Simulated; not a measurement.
# SiCaO4Li2, ωPBEh: a self-consistent calculation at fixed positions

Program: an electronic-structure code (development build), plane waves with its own PAW datasets. The cell matches entry 1529968 of the Crystallography Open Database, at 0.971 times its volume per atom.

## Input

Lengths are in Å, energies in eV and positions fractional. Keys for the starting density, mixing and convergence are left out.

```yaml
crystal:
  lattice:
    - [-2.499249, 2.499249, 3.211834]
    - [2.499249, -2.499249, 3.211834]
    - [2.499249, 2.499249, -3.211834]
  atoms:
    - { symbol: Si, position: [0.0, 0.0, 0.0] }
    - { symbol: Ca, position: [0.5, 0.5, 0.0] }
    - { symbol: O, position: [0.331, 0.331, 0.378] }
    - { symbol: O, position: [0.669, 0.047, 0.0] }
    - { symbol: O, position: [0.953, 0.953, 0.622] }
    - { symbol: O, position: [0.047, 0.669, 0.0] }
    - { symbol: Li, position: [0.75, 0.25, 0.5] }
    - { symbol: Li, position: [0.25, 0.75, 0.5] }
kpoints:
  mp_grid: { grid: [3, 3, 3], shift: [0, 0, 0] }
magnetization:
  spin_polarized: false
scf:
  occupations: { method: fermi_dirac }
hamiltonian:
  pseudopotentials: { kind: paw }
  xc: wpbeh
basis:
  ecutwfc: 420
```

## Result

The hybrid ran on the mesh above. Its free energy and density were then corrected to a 5×5×5 mesh, by adding the change that a PBE run showed between the two meshes.

- Free energy: -5147.1905 eV per cell, -643.3988 eV per atom (its zero depends on the PAW datasets)
- Valence electrons: 44
- k-points at the start of the run: 6
- Spin: not polarised

Electrons near each atom are the smooth valence density's integral over a sphere (radii in Å: Si 1.40, Ca 1.40, O 0.95, Li 1.40). The spheres may overlap, only waves up to 11 Å⁻¹ are summed, and the values aren't ionic charges.

| Atom | Electrons |
|---|---|
| Si 1 | 7.57 |
| Ca 2 | 8.50 |
| O 3 | 5.90 |
| O 4 | 5.90 |
| O 5 | 5.90 |
| O 6 | 5.90 |
| Li 7 | 3.86 |
| Li 8 | 3.86 |

Long-wave Fourier components of the smooth valence density, as its integral over the cell times exp(-iG·r), in electrons:

| h k l | d, Å | Re | Im |
|---|---|---|---|
| 1 0 0 | 3.945 | -0.20 | 0.00 |
| 0 1 0 | 3.945 | -0.20 | 0.00 |
| 0 1 -1 | 3.945 | -0.20 | 0.00 |
| 1 0 -1 | 3.945 | -0.20 | 0.00 |
| 0 0 1 | 3.534 | 6.46 | 0.00 |
| 1 -1 0 | 3.534 | 6.46 | 0.00 |
| 1 1 -1 | 3.212 | -0.99 | 0.00 |
| 1 -1 1 | 2.499 | -2.87 | 0.00 |
| 1 -1 -1 | 2.499 | -2.87 | 0.00 |
| 1 1 0 | 2.377 | 7.81 | 12.9 |
| 0 2 -1 | 2.377 | 7.81 | -12.9 |
| 1 1 -2 | 2.377 | 7.81 | 12.9 |
| 2 0 -1 | 2.377 | 7.81 | -12.9 |
| 1 0 1 | 2.111 | -5.99 | 6.68 |

This state isn't known to be the ground state.
